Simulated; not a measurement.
# O6Cr2Hg2, r2SCAN: a self-consistent calculation at fixed positions

Program: an electronic-structure code (development build), plane waves with its own PAW datasets. The cell is a known structure type with other elements put in, at an estimated volume. It was generated, and needn't be a real material.

## Input

Lengths are in Å, energies in eV and positions fractional. Keys for the starting density, mixing and convergence are left out.

```yaml
crystal:
  lattice:
    - [2.65547199, 4.59941146, 0.0]
    - [-2.65547199, 4.59941146, 0.0]
    - [-2.65547199, 1.53313349, 4.47804624]
  atoms:
    - { symbol: O, position: [0.665, 0.085, 0.75] }
    - { symbol: O, position: [0.25, 0.915, 0.75] }
    - { symbol: O, position: [0.835, 0.5, 0.75] }
    - { symbol: O, position: [0.75, 0.085, 0.25] }
    - { symbol: O, position: [0.335, 0.915, 0.25] }
    - { symbol: O, position: [0.165, 0.5, 0.25] }
    - { symbol: Cr, position: [0.0, 0.0, 0.0] }
    - { symbol: Cr, position: [0.5, 0.0, 0.5] }
    - { symbol: Hg, position: [0.25, 0.5, 0.75] }
    - { symbol: Hg, position: [0.75, 0.5, 0.25] }
kpoints:
  mp_grid: { grid: [4, 5, 4], shift: [0.0, 0.0, 0.0] }
magnetization:
  spin_polarized: false
scf:
  occupations: { method: tetrahedron }
  lower_state_search: "off"
hamiltonian:
  pseudopotentials: { kind: paw }
  xc: r2scan
basis:
  ecutwfc: 500
```

## Result

- Free energy: -37827.9652 eV per cell, -3782.7965 eV per atom (its zero depends on the PAW datasets)
- Valence electrons: 104
- k-points at the start of the run: 42
- Spin: not polarised

Electrons near each atom are the smooth valence density's integral over a sphere (radii in Å: O 0.95, Cr 1.40, Hg 1.40). The spheres may overlap, only waves up to 11 Å⁻¹ are summed, and the values aren't ionic charges.

| Atom | Electrons |
|---|---|
| O 1 | 5.68 |
| O 2 | 5.68 |
| O 3 | 5.68 |
| O 4 | 5.68 |
| O 5 | 5.68 |
| O 6 | 5.68 |
| Cr 7 | 14.25 |
| Cr 8 | 14.25 |
| Hg 9 | 18.53 |
| Hg 10 | 18.53 |

Long-wave Fourier components of the smooth valence density, as its integral over the cell times exp(-iG·r), in electrons:

| h k l | d, Å | Re | Im |
|---|---|---|---|
| 0 1 0 | 3.795 | -1.10 | 0.00 |
| 1 0 -1 | 3.795 | -1.10 | 0.00 |
| 1 1 1 | 3.795 | -1.10 | 0.00 |
| 1 1 -1 | 2.712 | 34.0 | 0.00 |
| 0 1 2 | 2.712 | 34.0 | 0.00 |
| 1 0 1 | 2.712 | 34.0 | 0.00 |
| 1 2 1 | 2.655 | 29.2 | 0.00 |
| 1 -1 -1 | 2.655 | 29.2 | 0.00 |
| 2 1 0 | 2.655 | 29.2 | 0.00 |
| 1 2 0 | 2.284 | 13.4 | 0.00 |
| 2 1 -1 | 2.284 | -13.4 | 0.00 |
| 1 2 2 | 2.284 | -13.4 | 0.00 |
| 1 -1 0 | 2.284 | -13.4 | 0.00 |
| 1 -1 -2 | 2.284 | 13.4 | 0.00 |

This state isn't known to be the ground state.
